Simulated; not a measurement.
# Ti2Cl4, PBE: a self-consistent calculation at fixed positions

Program: an electronic-structure code (development build), plane waves with its own PAW datasets. The cell is a known structure type with other elements put in, at an estimated volume. It was generated, and needn't be a real material.

## Input

Lengths are in Å, energies in eV and positions fractional. Keys for the starting density, mixing and convergence are left out.

```yaml
crystal:
  lattice:
    - [6.14708467, 0.0, 0.0]
    - [0.0, 6.14708467, 0.0]
    - [0.0, 0.0, 4.04079642]
  atoms:
    - { symbol: Ti, position: [0.0, 0.0, 0.0], spin: 2.0 }
    - { symbol: Ti, position: [0.5, 0.5, 0.5], spin: 2.0 }
    - { symbol: Cl, position: [0.304, 0.304, 0.0] }
    - { symbol: Cl, position: [0.696, 0.696, 0.0] }
    - { symbol: Cl, position: [0.804, 0.196, 0.5] }
    - { symbol: Cl, position: [0.196, 0.804, 0.5] }
kpoints:
  mp_grid: { grid: [3, 3, 5], shift: [0.5, 0.5, 0.5] }
magnetization:
  spin_polarized: true
scf:
  occupations: { method: gaussian, width: 0.0395 }
hamiltonian:
  pseudopotentials: { kind: paw }
  xc: pbe
basis:
  ecutwfc: 420
```

## Result

- Free energy: -9325.0703 eV per cell, -1554.1784 eV per atom (its zero depends on the PAW datasets)
- Energy extrapolated to zero smearing: -9325.0700 eV per cell
- Valence electrons: 52
- k-points at the start of the run: 9
- Spin: collinear
- Total spin moment of the cell: about 4.0 μB

Electrons near each atom are the smooth valence density's integral over a sphere (radii in Å: Ti 1.40, Cl 1.28). The spheres may overlap, only waves up to 11 Å⁻¹ are summed, and the values aren't ionic charges. The spin moments are the program's own, from other spheres that don't overlap.

| Atom | Electrons | Spin moment, μB |
|---|---|---|
| Ti 1 | 10.57 | 1.59 |
| Ti 2 | 10.57 | 1.59 |
| Cl 3 | 6.23 | -0.01 |
| Cl 4 | 6.23 | -0.01 |
| Cl 5 | 6.23 | -0.01 |
| Cl 6 | 6.23 | -0.01 |

Long-wave Fourier components of the smooth valence density, as its integral over the cell times exp(-iG·r), in electrons:

| h k l | d, Å | Re | Im |
|---|---|---|---|
| 1 1 0 | 4.347 | 20.3 | 0.00 |
| 1 -1 0 | 4.347 | 20.3 | 0.00 |
| 0 1 1 | 3.377 | 10.3 | 0.00 |
| 0 1 -1 | 3.377 | 10.3 | 0.00 |
| 1 0 1 | 3.377 | 10.3 | 0.00 |
| 1 0 -1 | 3.377 | 10.3 | 0.00 |
| 0 2 0 | 3.074 | 3.71 | 0.00 |
| 2 0 0 | 3.074 | 3.71 | 0.00 |
| 1 1 1 | 2.959 | -12.2 | 0.00 |
| 1 1 -1 | 2.959 | -12.2 | 0.00 |
| 1 -1 1 | 2.959 | 12.2 | 0.00 |
| 1 -1 -1 | 2.959 | 12.2 | 0.00 |
| 1 2 0 | 2.749 | 7.27 | 0.00 |
| 1 -2 0 | 2.749 | -7.27 | 0.00 |

This state isn't known to be the ground state.
